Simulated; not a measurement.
# Br2Ba2H2, PBE: a self-consistent calculation at fixed positions

Program: an electronic-structure code (development build), plane waves with its own PAW datasets. The cell is a known structure type with other elements put in, then strained and with its atoms displaced. It was generated, and needn't be a real material.

## Input

Lengths are in Å, energies in eV and positions fractional. Keys for the starting density, mixing and convergence are left out.

```yaml
crystal:
  lattice:
    - [4.454634, -0.020102, -0.146691]
    - [-0.020102, 4.597311, -0.012068]
    - [-0.241637, -0.019879, 7.482893]
  atoms:
    - { symbol: Br, position: [0.245456, 0.252346, 0.659802] }
    - { symbol: Br, position: [0.756366, 0.760334, 0.338671] }
    - { symbol: Ba, position: [0.25426, 0.251528, 0.2084] }
    - { symbol: Ba, position: [0.738336, 0.760077, 0.786931] }
    - { symbol: H, position: [0.744195, 0.25046, 0.992579] }
    - { symbol: H, position: [0.24869, 0.754664, 0.001491] }
kpoints:
  mp_grid: { grid: [4, 4, 3], shift: [0.0, 0.0, 0.0] }
magnetization:
  spin_polarized: false
scf:
  occupations: { method: fermi_dirac }
  lower_state_search: "off"
hamiltonian:
  pseudopotentials: { kind: paw }
  xc: pbe
basis:
  ecutwfc: 420
```

## Result

- Free energy: -17505.7298 eV per cell, -2917.6216 eV per atom (its zero depends on the PAW datasets)
- Energy extrapolated to zero smearing: -17505.7298 eV per cell
- Valence electrons: 36
- k-points at the start of the run: 26
- Spin: not polarised

Electrons near each atom are the smooth valence density's integral over a sphere (radii in Å: Br 1.40, Ba 1.40, H 0.66). The spheres may overlap, only waves up to 11 Å⁻¹ are summed, and the values aren't ionic charges.

| Atom | Electrons |
|---|---|
| Br 1 | 6.12 |
| Br 2 | 6.12 |
| Ba 3 | 7.33 |
| Ba 4 | 7.34 |
| H 5 | 0.63 |
| H 6 | 0.63 |

Long-wave Fourier components of the smooth valence density, as the integral over the cell of the density times exp(-iG·r), in electrons:

| h k l | d, Å | Re | Im |
|---|---|---|---|
| 0 0 1 | 7.471 | -0.47 | 0.07 |
| 0 1 0 | 4.597 | 0.60 | -0.02 |
| 1 0 0 | 4.447 | -0.28 | -0.01 |
| 1 0 -1 | 3.936 | 2.40 | 0.16 |
| 0 1 -1 | 3.925 | 2.56 | -0.18 |
| 0 1 1 | 3.905 | -2.59 | -0.04 |
| 0 0 2 | 3.735 | -9.96 | -0.21 |
| 1 0 1 | 3.716 | -2.78 | -0.36 |
| 1 -1 0 | 3.211 | 12.5 | 0.61 |
| 1 1 0 | 3.182 | -12.3 | 0.40 |
| 1 -1 -1 | 2.997 | -2.56 | -0.03 |
| 1 1 -1 | 2.982 | 2.63 | -0.11 |
| 1 0 -2 | 2.957 | 8.51 | -0.10 |
| 0 1 -2 | 2.907 | 7.66 | -0.43 |

This state isn't known to be the ground state.
